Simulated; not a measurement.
# W2C2, a composed functional: a self-consistent calculation at fixed positions

Program: an electronic-structure code (development build), plane waves with its own PAW datasets. The cell is disordered. It was generated, and needn't be a real material.

## Input

Lengths are in Å, energies in eV and positions fractional. Keys for the starting density, mixing and convergence are left out.

```yaml
crystal:
  lattice:
    - [3.708721, 0.030523, 0.062927]
    - [0.626469, 4.230219, 0.368929]
    - [0.149719, 0.185916, 2.810897]
  atoms:
    - { symbol: W, position: [0.074562, 0.949175, 0.307888] }
    - { symbol: W, position: [0.484368, 0.356427, 0.865346] }
    - { symbol: C, position: [0.891493, 0.639009, 0.904548] }
    - { symbol: C, position: [0.995521, 0.418257, 0.482558] }
kpoints:
  mp_grid: { grid: [5, 4, 6], shift: [0.5, 0.0, 0.5] }
magnetization:
  spin_polarized: false
scf:
  occupations: { method: fermi_dirac, width: 0.0224 }
  lower_state_search: "off"
hamiltonian:
  pseudopotentials: { kind: paw }
  xc: { exchange: r2scan, correlation: pbe }
basis:
  ecutwfc: 500
```

## Result

- Free energy: -21288.7090 eV per cell, -5322.1773 eV per atom (its zero depends on the PAW datasets)
- Energy extrapolated to zero smearing: -21288.7073 eV per cell
- Valence electrons: 36
- k-points at the start of the run: 60
- Spin: not polarised

Electrons near each atom are the smooth valence density's integral over a sphere (radii in Å: W 1.40, C 1.06). The spheres may overlap, only waves up to 11 Å⁻¹ are summed, and the values aren't ionic charges.

| Atom | Electrons |
|---|---|
| W 1 | 12.93 |
| W 2 | 12.97 |
| C 3 | 4.25 |
| C 4 | 4.26 |

Long-wave Fourier components of the smooth valence density, as its integral over the cell times exp(-iG·r), in electrons:

| h k l | d, Å | Re | Im |
|---|---|---|---|
| 0 1 0 | 4.192 | -1.17 | -3.84 |
| 1 0 0 | 3.660 | 3.83 | -3.08 |
| 1 1 0 | 2.982 | 6.94 | 4.29 |
| 0 0 1 | 2.782 | 1.76 | -0.23 |
| 1 -1 0 | 2.576 | 6.89 | -9.68 |
| 0 1 1 | 2.497 | 0.46 | -9.84 |
| 1 0 1 | 2.267 | -7.69 | -5.96 |
| 1 1 1 | 2.199 | -3.76 | 0.73 |
| 0 1 -1 | 2.173 | -6.14 | 5.46 |
| 1 0 -1 | 2.167 | -2.94 | 7.91 |
| 0 2 0 | 2.096 | 2.83 | 6.60 |
| 1 -1 -1 | 1.948 | 1.56 | -2.01 |
| 1 2 0 | 1.946 | 5.75 | -2.79 |
| 1 1 -1 | 1.902 | 2.84 | 5.16 |

This state isn't known to be the ground state.
